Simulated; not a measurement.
# F6TiK2, r2SCAN: a self-consistent calculation at fixed positions

Program: an electronic-structure code (development build), plane waves with its own PAW datasets. The cell is a slab in vacuum. It was generated, and needn't be a real material.

## Input

Lengths are in Å, energies in eV and positions fractional. Keys for the starting density, mixing and convergence are left out.

```yaml
crystal:
  lattice:
    - [7.416259, 0.0, 0.0]
    - [-2.230217, 5.286444, 0.0]
    - [0.0, 0.0, 19.75698812]
  atoms:
    - { symbol: F, position: [0.711032, 0.614921, 0.56977248] }
    - { symbol: F, position: [0.768173, 0.104772, 0.56653732] }
    - { symbol: F, position: [0.490801, 0.757059, 0.49218624] }
    - { symbol: F, position: [0.801789, 0.153507, 0.43761144] }
    - { symbol: F, position: [0.058998, 0.03529, 0.50845472] }
    - { symbol: F, position: [0.815079, 0.691787, 0.43022752] }
    - { symbol: Ti, position: [0.790633, 0.888492, 0.50835371] }
    - { symbol: K, position: [0.064127, 0.525517, 0.510954] }
    - { symbol: K, position: [0.426694, 0.234195, 0.50127812] }
kpoints:
  mp_grid: { grid: [3, 4, 1], shift: [0.0, 0.5, 0.0] }
magnetization:
  spin_polarized: true
scf:
  occupations: { method: fermi_dirac, width: 0.0493 }
hamiltonian:
  pseudopotentials: { kind: paw }
  xc: r2scan
efield:
  axis: 3
  dipole_correction: true
  amplitude: -0.134
basis:
  ecutwfc: 500
```

## Result

- Free energy: -10459.8198 eV per cell, -1162.2022 eV per atom (its zero depends on the PAW datasets)
- Energy extrapolated to zero smearing: -10459.8198 eV per cell
- Valence electrons: 72
- k-points at the start of the run: 6
- Spin: collinear, with every site's spin moment under 0.01 μB

Electrons near each atom are the smooth valence density's integral over a sphere (radii in Å: F 0.96, Ti 1.40, K 1.40). The spheres may overlap, only waves up to 11 Å⁻¹ are summed, and the values aren't ionic charges.

| Atom | Electrons |
|---|---|
| F 1 | 6.73 |
| F 2 | 6.78 |
| F 3 | 6.71 |
| F 4 | 6.68 |
| F 5 | 6.77 |
| F 6 | 6.69 |
| Ti 7 | 12.14 |
| K 8 | 7.81 |
| K 9 | 7.80 |

Long-wave Fourier components of the smooth valence density, as its integral over the cell times exp(-iG·r), in electrons:

| h k l | d, Å | Re | Im |
|---|---|---|---|
| 0 0 1 | 19.757 | -68.7 | 1.39 |
| 0 0 2 | 9.879 | 59.6 | -2.60 |
| 1 0 0 | 6.833 | 6.27 | 27.1 |
| 0 0 3 | 6.586 | -46.6 | 3.50 |
| 1 0 1 | 6.458 | -6.43 | -25.8 |
| 1 0 -1 | 6.458 | -5.28 | -23.4 |
| 1 0 2 | 5.620 | 5.70 | 19.5 |
| 1 0 -2 | 5.620 | 3.72 | 15.6 |
| 1 -1 0 | 5.294 | 12.0 | 8.86 |
| 0 1 0 | 5.286 | 9.39 | 6.52 |
| 1 -1 1 | 5.114 | -12.2 | -7.90 |
| 1 -1 -1 | 5.114 | -11.0 | -9.46 |
| 0 1 1 | 5.107 | -8.88 | -6.43 |
| 0 1 -1 | 5.107 | -9.67 | -6.01 |

This state isn't known to be the ground state.
